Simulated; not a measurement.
# V2C2O6, PBE: a self-consistent calculation at fixed positions

Program: an electronic-structure code (development build), plane waves with its own PAW datasets. The cell is a known structure type with other elements put in, at an estimated volume. It was generated, and needn't be a real material.

## Input

Lengths are in Å, energies in eV and positions fractional. Keys for the starting density, mixing and convergence are left out.

```yaml
crystal:
  lattice:
    - [4.48131486, 0.0, 0.0]
    - [-2.24065743, 3.88093392, 0.0]
    - [0.0, -2.5872859, 4.30669673]
  atoms:
    - { symbol: V, position: [0.0, 0.0, 0.0] }
    - { symbol: V, position: [0.5, 0.0, 0.5] }
    - { symbol: C, position: [0.25, 0.5, 0.75] }
    - { symbol: C, position: [0.75, 0.5, 0.25] }
    - { symbol: O, position: [0.5387, 0.5, 0.75] }
    - { symbol: O, position: [0.25, 0.7887, 0.75] }
    - { symbol: O, position: [0.9613, 0.2113, 0.75] }
    - { symbol: O, position: [0.4613, 0.5, 0.25] }
    - { symbol: O, position: [0.75, 0.2113, 0.25] }
    - { symbol: O, position: [0.0387, 0.7887, 0.25] }
kpoints:
  mp_grid: { grid: [5, 5, 4], shift: [0.0, 0.5, 0.0] }
magnetization:
  spin_polarized: false
scf:
  occupations: { method: fermi_dirac }
hamiltonian:
  pseudopotentials: { kind: paw }
  xc: pbe
basis:
  ecutwfc: 420
```

## Result

- Free energy: -9727.2879 eV per cell, -972.7288 eV per atom (its zero depends on the PAW datasets)
- Energy extrapolated to zero smearing: -9727.1378 eV per cell
- Valence electrons: 70
- k-points at the start of the run: 33
- Spin: not polarised

Electrons near each atom are the smooth valence density's integral over a sphere (radii in Å: V 1.40, C 1.06, O 0.95). The spheres may overlap, only waves up to 11 Å⁻¹ are summed, and the values aren't ionic charges.

| Atom | Electrons |
|---|---|
| V 1 | 13.58 |
| V 2 | 13.58 |
| C 3 | 5.97 |
| C 4 | 5.97 |
| O 5 | 6.09 |
| O 6 | 6.09 |
| O 7 | 6.09 |
| O 8 | 6.09 |
| O 9 | 6.09 |
| O 10 | 6.09 |

Long-wave Fourier components of the smooth valence density, as its integral over the cell times exp(-iG·r), in electrons:

| h k l | d, Å | Re | Im |
|---|---|---|---|
| 1 0 -1 | 3.327 | 8.46 | 0.00 |
| 1 -1 1 | 3.327 | 8.46 | 0.00 |
| 0 1 0 | 3.327 | 8.46 | 0.00 |
| 1 0 1 | 2.483 | 21.7 | 0.00 |
| 0 1 -2 | 2.483 | 21.7 | 0.00 |
| 1 -1 -1 | 2.483 | 21.7 | 0.00 |
| 2 -1 0 | 2.241 | 6.34 | 0.00 |
| 1 1 -1 | 2.241 | 6.34 | 0.00 |
| 1 -2 1 | 2.241 | 6.34 | 0.00 |
| 0 0 2 | 2.153 | -9.85 | 0.00 |
| 2 -1 1 | 1.988 | -14.6 | 0.00 |
| 2 -1 -1 | 1.988 | 14.6 | 0.00 |
| 1 1 -2 | 1.988 | -14.6 | 0.00 |
| 1 1 0 | 1.988 | 14.6 | 0.00 |

This state isn't known to be the ground state.
